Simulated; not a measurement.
# LiIrF6, a composed functional: a self-consistent calculation at fixed positions

Program: an electronic-structure code (development build), plane waves with its own PAW datasets. The cell is disordered. It was generated, and needn't be a real material.

## Input

Lengths are in Å, energies in eV and positions fractional. Keys for the starting density, mixing and convergence are left out.

```yaml
crystal:
  lattice:
    - [4.440897, 0.89938, -1.457851]
    - [1.150586, 4.64056, 0.361281]
    - [-0.146409, -0.000506, 5.481421]
  atoms:
    - { symbol: Li, position: [0.340585, 0.495034, 0.95899] }
    - { symbol: Ir, position: [0.710411, 0.969893, 0.478442] }
    - { symbol: F, position: [0.798111, 0.892282, 0.982538] }
    - { symbol: F, position: [0.958762, 0.188182, 0.184561] }
    - { symbol: F, position: [0.874606, 0.309881, 0.806282] }
    - { symbol: F, position: [0.454821, 0.571501, 0.429453] }
    - { symbol: F, position: [0.32767, 3.8e-05, 0.776183] }
    - { symbol: F, position: [0.988655, 0.372605, 0.49797] }
kpoints:
  mp_grid: { grid: [5, 4, 4], shift: [0.5, 0.5, 0.5] }
magnetization:
  spin_polarized: false
scf:
  occupations: { method: gaussian, width: 0.0435 }
  lower_state_search: "off"
hamiltonian:
  pseudopotentials: { kind: paw }
  xc: { exchange: b88, correlation: lda }
basis:
  ecutwfc: 420
```

## Result

- Free energy: -17170.8900 eV per cell, -2146.3612 eV per atom (its zero depends on the PAW datasets)
- Energy extrapolated to zero smearing: -17170.8827 eV per cell
- Valence electrons: 62
- k-points at the start of the run: 40
- Spin: not polarised

Electrons near each atom are the smooth valence density's integral over a sphere (radii in Å: Li 1.40, Ir 1.40, F 0.96). The spheres may overlap, only waves up to 11 Å⁻¹ are summed, and the values aren't ionic charges.

| Atom | Electrons |
|---|---|
| Li 1 | 2.20 |
| Ir 2 | 14.96 |
| F 3 | 6.50 |
| F 4 | 6.47 |
| F 5 | 6.50 |
| F 6 | 6.55 |
| F 7 | 6.51 |
| F 8 | 6.49 |

Long-wave Fourier components of the smooth valence density, as the integral over the cell of the density times exp(-iG·r), in electrons:

| h k l | d, Å | Re | Im |
|---|---|---|---|
| 0 0 1 | 5.042 | -11.3 | 3.06 |
| 0 1 0 | 4.314 | 11.5 | -6.91 |
| 1 0 0 | 4.051 | 5.20 | 15.1 |
| 1 0 -1 | 4.007 | 3.06 | -3.68 |
| 1 1 0 | 3.915 | -0.92 | -3.06 |
| 0 1 1 | 3.717 | 2.66 | 1.89 |
| 1 1 -1 | 3.385 | -1.99 | 3.20 |
| 0 1 -1 | 2.965 | 1.21 | -3.03 |
| 1 1 1 | 2.864 | 8.19 | -6.51 |
| 1 0 1 | 2.689 | 7.59 | -4.17 |
| 1 0 -2 | 2.651 | -1.75 | 17.9 |
| 1 -1 -1 | 2.628 | -4.87 | -0.91 |
| 0 0 2 | 2.521 | 10.3 | 9.19 |
| 1 -1 0 | 2.469 | -1.60 | 20.5 |

This state isn't known to be the ground state.
